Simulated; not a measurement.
# PtK2Br6, a composed functional: a self-consistent calculation at fixed positions

Program: an electronic-structure code (development build), plane waves with its own PAW datasets. The cell is strained, with displaced atoms. It was generated, and needn't be a real material.

## Input

Lengths are in Å, energies in eV and positions fractional. Keys for the starting density, mixing and convergence are left out.

```yaml
crystal:
  lattice:
    - [-0.03433, 5.160376, 5.293273]
    - [5.231947, -0.009968, 5.268912]
    - [5.137032, 5.0411, 0.084946]
  atoms:
    - { symbol: Pt, position: [0.981301, 0.029337, 0.055072] }
    - { symbol: K, position: [0.286375, 0.199847, 0.270048] }
    - { symbol: K, position: [0.699936, 0.798859, 0.689051] }
    - { symbol: Br, position: [0.756371, 0.27522, 0.168125] }
    - { symbol: Br, position: [0.268345, 0.715129, 0.25653] }
    - { symbol: Br, position: [0.223626, 0.769909, 0.795841] }
    - { symbol: Br, position: [0.736947, 0.186613, 0.8204] }
    - { symbol: Br, position: [0.302709, 0.255076, 0.760989] }
    - { symbol: Br, position: [0.794806, 0.762807, 0.22801] }
kpoints:
  mp_grid: { grid: [2, 2, 2], shift: [0, 0, 0] }
magnetization:
  spin_polarized: false
scf:
  occupations: { method: fermi_dirac, width: 0.0869 }
hamiltonian:
  pseudopotentials: { kind: paw }
  xc: { preset: r2scan0, exx: 0.196 }
basis:
  ecutwfc: 500
```

## Result

The hybrid ran on the mesh above. Its free energy and density were then corrected to a 3×3×3 mesh, by adding the change that an r2SCAN run showed between the two meshes.

- Free energy: -32378.6958 eV per cell, -3597.6329 eV per atom (its zero depends on the PAW datasets)
- Valence electrons: 78
- k-points at the start of the run: 8
- Spin: not polarised

Electrons near each atom are the smooth valence density's integral over a sphere (radii in Å: Pt 1.40, K 1.40, Br 1.40). The spheres may overlap, only waves up to 11 Å⁻¹ are summed, and the values aren't ionic charges.

| Atom | Electrons |
|---|---|
| Pt 1 | 17.40 |
| K 2 | 7.79 |
| K 3 | 7.80 |
| Br 4 | 7.04 |
| Br 5 | 6.07 |
| Br 6 | 6.11 |
| Br 7 | 6.09 |
| Br 8 | 6.02 |
| Br 9 | 6.11 |

Long-wave Fourier components of the smooth valence density, as its integral over the cell times exp(-iG·r), in electrons:

| h k l | d, Å | Re | Im |
|---|---|---|---|
| 1 0 0 | 6.052 | 11.2 | 1.57 |
| 0 1 0 | 6.013 | 20.9 | -2.41 |
| 1 1 1 | 5.996 | 19.5 | -5.18 |
| 0 0 1 | 5.867 | 18.5 | -5.51 |
| 1 1 0 | 5.237 | 11.3 | 4.25 |
| 0 1 1 | 5.200 | 9.88 | -8.65 |
| 1 0 1 | 5.104 | 12.1 | -3.82 |
| 1 2 1 | 3.712 | 14.3 | 1.48 |
| 2 1 1 | 3.695 | 15.7 | 3.71 |
| 1 -1 0 | 3.689 | 14.1 | 3.15 |
| 1 0 -1 | 3.668 | 15.8 | 9.14 |
| 0 1 -1 | 3.617 | 14.9 | -4.12 |
| 1 1 2 | 3.597 | 12.6 | -6.96 |
| 2 2 1 | 3.171 | 8.76 | -6.38 |

This state isn't known to be the ground state.
